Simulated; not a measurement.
# P11Ag3, PBE: a self-consistent calculation at fixed positions

Program: an electronic-structure code (development build), plane waves with its own PAW datasets. The cell is strained, with displaced atoms. It was generated, and needn't be a real material.

## Input

Lengths are in Å, energies in eV and positions fractional. Keys for the starting density, mixing and convergence are left out.

```yaml
crystal:
  lattice:
    - [6.577185, 3.537717, 0.10612]
    - [6.835227, -3.981701, 0.119638]
    - [3.190244, -0.098571, -5.745396]
  atoms:
    - { symbol: P, position: [0.775642, 0.211041, 0.533305] }
    - { symbol: P, position: [0.212224, 0.740516, 0.530934] }
    - { symbol: P, position: [0.428425, 0.948226, 0.250957] }
    - { symbol: P, position: [0.985097, 0.40002, 0.229072] }
    - { symbol: Ag, position: [0.667977, 0.709148, 0.01389] }
    - { symbol: P, position: [0.168585, 0.170563, 0.052679] }
    - { symbol: P, position: [0.654472, 0.14572, 0.297803] }
    - { symbol: P, position: [0.195294, 0.642458, 0.2762] }
    - { symbol: Ag, position: [0.432513, 0.39063, 0.820861] }
    - { symbol: Ag, position: [0.017993, 0.957262, 0.022999] }
    - { symbol: P, position: [0.404404, 0.070105, 0.486692] }
    - { symbol: P, position: [0.103987, 0.368597, 0.515171] }
    - { symbol: P, position: [0.524297, 0.490935, 0.070371] }
    - { symbol: P, position: [0.921082, 0.924883, 0.709434] }
kpoints:
  mp_grid: { grid: [3, 3, 3], shift: [0.0, 0.0, 0.0] }
magnetization:
  spin_polarized: false
scf:
  occupations: { method: fermi_dirac }
  lower_state_search: "off"
hamiltonian:
  pseudopotentials: { kind: paw }
  xc: pbe
basis:
  ecutwfc: 420
```

## Result

- Free energy: -31081.7218 eV per cell, -2220.1230 eV per atom (its zero depends on the PAW datasets)
- Energy extrapolated to zero smearing: -31081.6963 eV per cell
- Valence electrons: 112
- k-points at the start of the run: 14
- Spin: not polarised

Electrons near each atom are the smooth valence density's integral over a sphere (radii in Å: P 1.39, Ag 1.40). The spheres may overlap, only waves up to 11 Å⁻¹ are summed, and the values aren't ionic charges.

| Atom | Electrons |
|---|---|
| P 1 | 4.83 |
| P 2 | 4.82 |
| P 3 | 4.83 |
| P 4 | 4.71 |
| Ag 5 | 18.16 |
| P 6 | 4.72 |
| P 7 | 4.82 |
| P 8 | 4.87 |
| Ag 9 | 18.02 |
| Ag 10 | 18.15 |
| P 11 | 5.11 |
| P 12 | 4.54 |
| P 13 | 4.72 |
| P 14 | 5.07 |

Long-wave Fourier components of the smooth valence density, as its integral over the cell times exp(-iG·r), in electrons:

| h k l | d, Å | Re | Im |
|---|---|---|---|
| 0 1 0 | 6.517 | 2.49 | 2.75 |
| 1 0 0 | 6.170 | -4.67 | -1.31 |
| 1 1 0 | 5.910 | 13.7 | 7.44 |
| 0 0 1 | 5.798 | 30.6 | -0.99 |
| 1 1 1 | 5.685 | -9.45 | 1.63 |
| 0 1 1 | 5.022 | 9.58 | 5.86 |
| 1 0 1 | 4.868 | 2.10 | 0.16 |
| 1 2 1 | 3.870 | 34.3 | -7.43 |
| 0 1 -1 | 3.866 | -5.65 | 23.9 |
| 1 0 -1 | 3.785 | -3.73 | 18.7 |
| 1 -1 0 | 3.753 | 33.1 | -3.06 |
| 2 1 1 | 3.658 | 31.8 | -13.5 |
| 1 2 0 | 3.578 | 21.9 | -9.11 |
| 1 1 -1 | 3.414 | 19.6 | -13.1 |

This state isn't known to be the ground state.
